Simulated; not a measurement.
# Mn4Se4TaAs, r2SCAN +U: a self-consistent calculation at fixed positions

Program: an electronic-structure code (development build), plane waves with its own PAW datasets. The cell is a stack of two films. It was generated, and needn't be a real material.

## Input

Lengths are in Å, energies in eV and positions fractional. Keys for the starting density, mixing and convergence are left out.

```yaml
crystal:
  lattice:
    - [4.191583, -0.016286, -0.063467]
    - [2.081685, 3.500075, -0.056602]
    - [-0.274675, -0.124277, 17.705263]
  atoms:
    - { symbol: Mn, position: [0.666445, 0.316344, 0.116011], spin: 4.5 }
    - { symbol: Mn, position: [0.637911, 0.392918, 0.497084], spin: 4.5 }
    - { symbol: Mn, position: [0.968243, 0.673641, 0.303638], spin: 4.5 }
    - { symbol: Mn, position: [0.965646, 0.679326, 0.690693], spin: 4.5 }
    - { symbol: Se, position: [0.643503, 0.336038, 0.266202], spin: 0.0 }
    - { symbol: Se, position: [0.652472, 0.329128, 0.638387], spin: 0.0 }
    - { symbol: Se, position: [0.98112, 0.662884, 0.072146], spin: 0.0 }
    - { symbol: Se, position: [0.982974, 0.652218, 0.453335], spin: 0.0 }
    - { symbol: Ta, position: [0.189469, 0.122522, 0.852556], spin: 0.0 }
    - { symbol: As, position: [0.526282, 0.428537, 0.898093], spin: 0.0 }
kpoints:
  mp_grid: { grid: [5, 5, 1], shift: [0.0, 0.0, 0.5] }
magnetization:
  spin_polarized: true
scf:
  occupations: { method: fermi_dirac }
  lower_state_search: full
hamiltonian:
  pseudopotentials: { kind: paw }
  xc: r2scan
  hubbard:
    projectors: all-electron-ortho-atomic
    sites: [{ species: Mn, l: d, u_eff: 1.61 }]
basis:
  ecutwfc: 500
```

## Result

- Free energy: -52340.0549 eV per cell, -5234.0055 eV per atom (its zero depends on the PAW datasets)
- Energy extrapolated to zero smearing: -52340.0106 eV per cell
- Valence electrons: 152
- k-points at the start of the run: 13
- Spin: collinear
- Total spin moment of the cell: about 8.3 μB

Electrons near each atom are the smooth valence density's integral over a sphere (radii in Å: Mn 1.40, Se 1.40, Ta 1.40, As 1.40). The spheres may overlap, only waves up to 11 Å⁻¹ are summed, and the values aren't ionic charges. The spin moments are the program's own, from other spheres that don't overlap.

| Atom | Electrons | Spin moment, μB |
|---|---|---|
| Mn 1 | 13.98 | 4.26 |
| Mn 2 | 14.06 | 4.23 |
| Mn 3 | 14.02 | -4.30 |
| Mn 4 | 13.83 | 4.37 |
| Se 5 | 15.29 | -0.01 |
| Se 6 | 15.22 | -0.03 |
| Se 7 | 15.15 | -0.06 |
| Se 8 | 15.27 | 0.01 |
| Ta 9 | 10.98 | -0.56 |
| As 10 | 14.34 | 0.04 |

Long-wave Fourier components of the smooth valence density, as its integral over the cell times exp(-iG·r), in electrons:

| h k l | d, Å | Re | Im |
|---|---|---|---|
| 0 0 1 | 17.698 | -7.24 | -6.48 |
| 0 0 2 | 8.849 | -0.29 | -4.88 |
| 0 0 3 | 5.899 | -1.64 | 1.77 |
| 0 0 4 | 4.424 | -12.3 | -1.29 |
| 1 0 0 | 3.610 | 10.6 | 40.0 |
| 1 1 0 | 3.584 | 24.6 | 34.4 |
| 1 0 -1 | 3.551 | -21.1 | -5.83 |
| 0 0 5 | 3.539 | -65.1 | -49.0 |
| 1 1 -1 | 3.536 | -10.9 | -5.47 |
| 1 0 1 | 3.524 | 6.81 | -20.1 |
| 0 1 0 | 3.508 | -52.8 | -8.06 |
| 1 1 1 | 3.490 | 12.6 | -6.37 |
| 0 1 -1 | 3.450 | 4.12 | -15.2 |
| 0 1 1 | 3.432 | 14.5 | 1.50 |

This state isn't known to be the ground state.
